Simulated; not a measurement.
# Y4Sn2Zn10, BLYP: a self-consistent calculation at fixed positions

Program: an electronic-structure code (development build), plane waves with its own PAW datasets. The cell is a known structure type with other elements put in, then strained and with its atoms displaced. It was generated, and needn't be a real material.

## Input

Lengths are in Å, energies in eV and positions fractional. Keys for the starting density, mixing and convergence are left out.

```yaml
crystal:
  lattice:
    - [4.398168, -0.002913, -0.002771]
    - [2.204488, -8.16968, -0.002548]
    - [0.005645, -0.001277, -8.961589]
  atoms:
    - { symbol: "Y", position: [0.770253, 0.392743, 0.77855] }
    - { symbol: "Y", position: [0.247552, 0.567874, 0.230887] }
    - { symbol: "Y", position: [0.00515, 0.997542, 0.988197] }
    - { symbol: "Y", position: [0.046468, 0.004943, 0.497923] }
    - { symbol: Sn, position: [0.466832, 0.110622, 0.756512] }
    - { symbol: Sn, position: [0.505127, 0.902371, 0.243207] }
    - { symbol: Zn, position: [0.13687, 0.610511, 0.897262] }
    - { symbol: Zn, position: [0.819088, 0.394936, 0.379005] }
    - { symbol: Zn, position: [0.899968, 0.350742, 0.102424] }
    - { symbol: Zn, position: [0.169683, 0.619677, 0.611373] }
    - { symbol: Zn, position: [0.36194, 0.287908, 0.99849] }
    - { symbol: Zn, position: [0.670788, 0.664931, 0.481688] }
    - { symbol: Zn, position: [0.616276, 0.669242, 0.989354] }
    - { symbol: Zn, position: [0.310989, 0.351155, 0.521651] }
    - { symbol: Zn, position: [0.587193, 0.832785, 0.733528] }
    - { symbol: Zn, position: [0.425351, 0.184892, 0.254623] }
kpoints:
  mp_grid: { grid: [4, 3, 2], shift: [0.5, 0.0, 0.5] }
magnetization:
  spin_polarized: false
scf:
  occupations: { method: fermi_dirac, width: 0.0599 }
  lower_state_search: "off"
hamiltonian:
  pseudopotentials: { kind: paw }
  xc: blyp
basis:
  ecutwfc: 420
```

## Result

- Free energy: -60814.3660 eV per cell, -3800.8979 eV per atom (its zero depends on the PAW datasets)
- Energy extrapolated to zero smearing: -60814.3278 eV per cell
- Valence electrons: 192
- k-points at the start of the run: 12
- Spin: not polarised

Electrons near each atom are the smooth valence density's integral over a sphere (radii in Å: Y 1.40, Sn 1.40, Zn 1.40). The spheres may overlap, only waves up to 11 Å⁻¹ are summed, and the values aren't ionic charges.

| Atom | Electrons |
|---|---|
| Y 1 | 8.91 |
| Y 2 | 8.90 |
| Y 3 | 8.84 |
| Y 4 | 8.75 |
| Sn 5 | 12.62 |
| Sn 6 | 12.50 |
| Zn 7 | 11.49 |
| Zn 8 | 11.50 |
| Zn 9 | 11.61 |
| Zn 10 | 11.44 |
| Zn 11 | 11.67 |
| Zn 12 | 11.40 |
| Zn 13 | 11.45 |
| Zn 14 | 11.41 |
| Zn 15 | 11.46 |
| Zn 16 | 11.49 |

Long-wave Fourier components of the smooth valence density, as its integral over the cell times exp(-iG·r), in electrons:

| h k l | d, Å | Re | Im |
|---|---|---|---|
| 0 0 1 | 8.962 | 3.93 | 1.07 |
| 0 1 0 | 8.168 | -19.9 | -5.15 |
| 0 1 1 | 6.038 | -10.3 | -3.65 |
| 0 1 -1 | 6.036 | 15.2 | -6.05 |
| 0 0 2 | 4.481 | 6.62 | 1.94 |
| 1 1 0 | 4.248 | -27.4 | -3.07 |
| 1 0 0 | 4.245 | -21.6 | -6.33 |
| 0 2 0 | 4.084 | -5.67 | -1.37 |
| 0 1 2 | 3.929 | -22.7 | -0.25 |
| 0 1 -2 | 3.928 | -21.7 | 5.03 |
| 1 1 1 | 3.841 | -12.8 | -0.45 |
| 1 0 1 | 3.838 | 1.05 | 0.60 |
| 1 1 -1 | 3.837 | 13.4 | 0.76 |
| 1 0 -1 | 3.835 | -0.57 | -0.60 |

This state isn't known to be the ground state.
